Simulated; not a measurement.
# Sr2H2Te2, PBE: a self-consistent calculation at fixed positions

Program: an electronic-structure code (development build), plane waves with its own PAW datasets. The cell is a known structure type with other elements put in, then strained and with its atoms displaced. It was generated, and needn't be a real material.

## Input

Lengths are in Å, energies in eV and positions fractional. Keys for the starting density, mixing and convergence are left out.

```yaml
crystal:
  lattice:
    - [4.037511, 0.015293, 0.005498]
    - [0.015293, 4.049339, 0.00299]
    - [0.010629, 0.00578, 7.793533]
  atoms:
    - { symbol: Sr, position: [0.983564, 0.54146, 0.194043] }
    - { symbol: Sr, position: [0.447578, 0.035723, 0.812337] }
    - { symbol: H, position: [0.028233, 0.010632, 0.017887] }
    - { symbol: H, position: [0.496995, 0.452265, 0.013355] }
    - { symbol: Te, position: [0.990882, 0.517856, 0.705329] }
    - { symbol: Te, position: [0.467828, 0.965587, 0.26687] }
kpoints:
  mp_grid: { grid: [5, 5, 3], shift: [0.5, 0.5, 0.0] }
magnetization:
  spin_polarized: false
scf:
  occupations: { method: fermi_dirac }
  lower_state_search: "off"
hamiltonian:
  pseudopotentials: { kind: paw }
  xc: pbe
basis:
  ecutwfc: 420
```

## Result

- Free energy: -21081.4033 eV per cell, -3513.5672 eV per atom (its zero depends on the PAW datasets)
- Energy extrapolated to zero smearing: -21081.3627 eV per cell
- Valence electrons: 54
- k-points at the start of the run: 38
- Spin: not polarised

Electrons near each atom are the smooth valence density's integral over a sphere (radii in Å: Sr 1.40, H 0.66, Te 1.40). The spheres may overlap, only waves up to 11 Å⁻¹ are summed, and the values aren't ionic charges.

| Atom | Electrons |
|---|---|
| Sr 1 | 8.34 |
| Sr 2 | 8.26 |
| H 3 | 0.60 |
| H 4 | 0.60 |
| Te 5 | 14.26 |
| Te 6 | 14.28 |

Long-wave Fourier components of the smooth valence density, as its integral over the cell times exp(-iG·r), in electrons:

| h k l | d, Å | Re | Im |
|---|---|---|---|
| 0 0 1 | 7.793 | 2.63 | -0.79 |
| 0 1 0 | 4.049 | -0.16 | 3.73 |
| 1 0 0 | 4.037 | 0.56 | -3.22 |
| 0 0 2 | 3.897 | -28.3 | -3.67 |
| 0 1 1 | 3.595 | 5.76 | -11.6 |
| 0 1 -1 | 3.591 | -1.54 | 9.90 |
| 1 0 1 | 3.589 | -2.54 | 10.2 |
| 1 0 -1 | 3.581 | -1.45 | -11.3 |
| 1 1 0 | 2.870 | -24.4 | -2.89 |
| 1 -1 0 | 2.848 | -24.0 | -5.41 |
| 0 1 2 | 2.810 | 0.72 | 9.01 |
| 1 0 2 | 2.808 | 2.52 | -10.4 |
| 0 1 -2 | 2.806 | -2.29 | -15.3 |
| 1 0 -2 | 2.800 | -1.31 | 14.0 |

This state isn't known to be the ground state.
